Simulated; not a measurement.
# Tl8Ce2Sm2, a composed functional: a self-consistent calculation at fixed positions

Program: an electronic-structure code (development build), plane waves with its own PAW datasets. The cell is a known structure type with other elements put in, at an estimated volume. It was generated, and needn't be a real material.

## Input

Lengths are in Å, energies in eV and positions fractional. Keys for the starting density, mixing and convergence are left out.

```yaml
crystal:
  lattice:
    - [-1.500856, 0.0, 7.631567]
    - [6.689216, 0.0, 0.0]
    - [2.59418, 6.690579, 3.815783]
  atoms:
    - { symbol: Tl, position: [0.79796, 0.70787, 0.64582] }
    - { symbol: Tl, position: [0.55622, 0.14631, 0.64582] }
    - { symbol: Tl, position: [0.20204, 0.29213, 0.35418] }
    - { symbol: Tl, position: [0.44378, 0.85369, 0.35418] }
    - { symbol: Tl, position: [0.74067, 0.50764, 0.12602] }
    - { symbol: Tl, position: [0.13331, 0.86634, 0.12602] }
    - { symbol: Tl, position: [0.25933, 0.49236, 0.87398] }
    - { symbol: Tl, position: [0.86669, 0.13366, 0.87398] }
    - { symbol: Ce, position: [0.49958, 0.74958, 0.00084] }
    - { symbol: Ce, position: [0.50042, 0.25042, 0.99916] }
    - { symbol: Sm, position: [0.13514, 0.88514, 0.72972] }
    - { symbol: Sm, position: [0.86486, 0.11486, 0.27028] }
kpoints:
  mp_grid: { grid: [3, 3, 3], shift: [0.0, 0.0, 0.5] }
magnetization:
  spin_polarized: false
scf:
  occupations: { method: fermi_dirac }
  lower_state_search: "off"
hamiltonian:
  pseudopotentials: { kind: paw }
  xc: { exchange: { rpw86: 0.23, b88: 0.77 }, correlation: pbesol }
basis:
  ecutwfc: 420
```

## Result

- Free energy: -121910.4694 eV per cell, -10159.2058 eV per atom (its zero depends on the PAW datasets)
- Energy extrapolated to zero smearing: -121909.5182 eV per cell
- Valence electrons: 160
- k-points at the start of the run: 10
- Spin: not polarised

Electrons near each atom are the smooth valence density's integral over a sphere (radii in Å: Tl 1.40, Ce 1.40, Sm 1.40). The spheres may overlap, only waves up to 11 Å⁻¹ are summed, and the values aren't ionic charges.

| Atom | Electrons |
|---|---|
| Tl 1 | 11.41 |
| Tl 2 | 11.41 |
| Tl 3 | 11.41 |
| Tl 4 | 11.41 |
| Tl 5 | 11.44 |
| Tl 6 | 11.44 |
| Tl 7 | 11.44 |
| Tl 8 | 11.44 |
| Ce 9 | 9.62 |
| Ce 10 | 9.62 |
| Sm 11 | 13.82 |
| Sm 12 | 13.82 |

Long-wave Fourier components of the smooth valence density, as its integral over the cell times exp(-iG·r), in electrons:

| h k l | d, Å | Re | Im |
|---|---|---|---|
| 0 0 1 | 6.691 | 20.1 | 0.00 |
| 1 0 0 | 6.629 | -1.85 | 0.00 |
| 1 0 1 | 6.629 | -1.85 | 0.00 |
| 0 1 0 | 5.893 | 20.1 | 0.00 |
| 0 1 1 | 5.893 | -20.1 | 0.00 |
| 1 -1 1 | 4.263 | 12.0 | 0.00 |
| 1 -1 -1 | 4.263 | -12.0 | 0.00 |
| 1 0 2 | 3.851 | -1.76 | 0.00 |
| 1 0 -1 | 3.851 | -1.76 | 0.00 |
| 2 0 1 | 3.816 | 8.87 | 0.00 |
| 1 1 0 | 3.768 | 16.1 | 0.00 |
| 1 1 2 | 3.768 | -16.1 | 0.00 |
| 0 1 2 | 3.689 | 3.07 | 0.00 |
| 0 1 -1 | 3.689 | -3.07 | 0.00 |

This state isn't known to be the ground state.
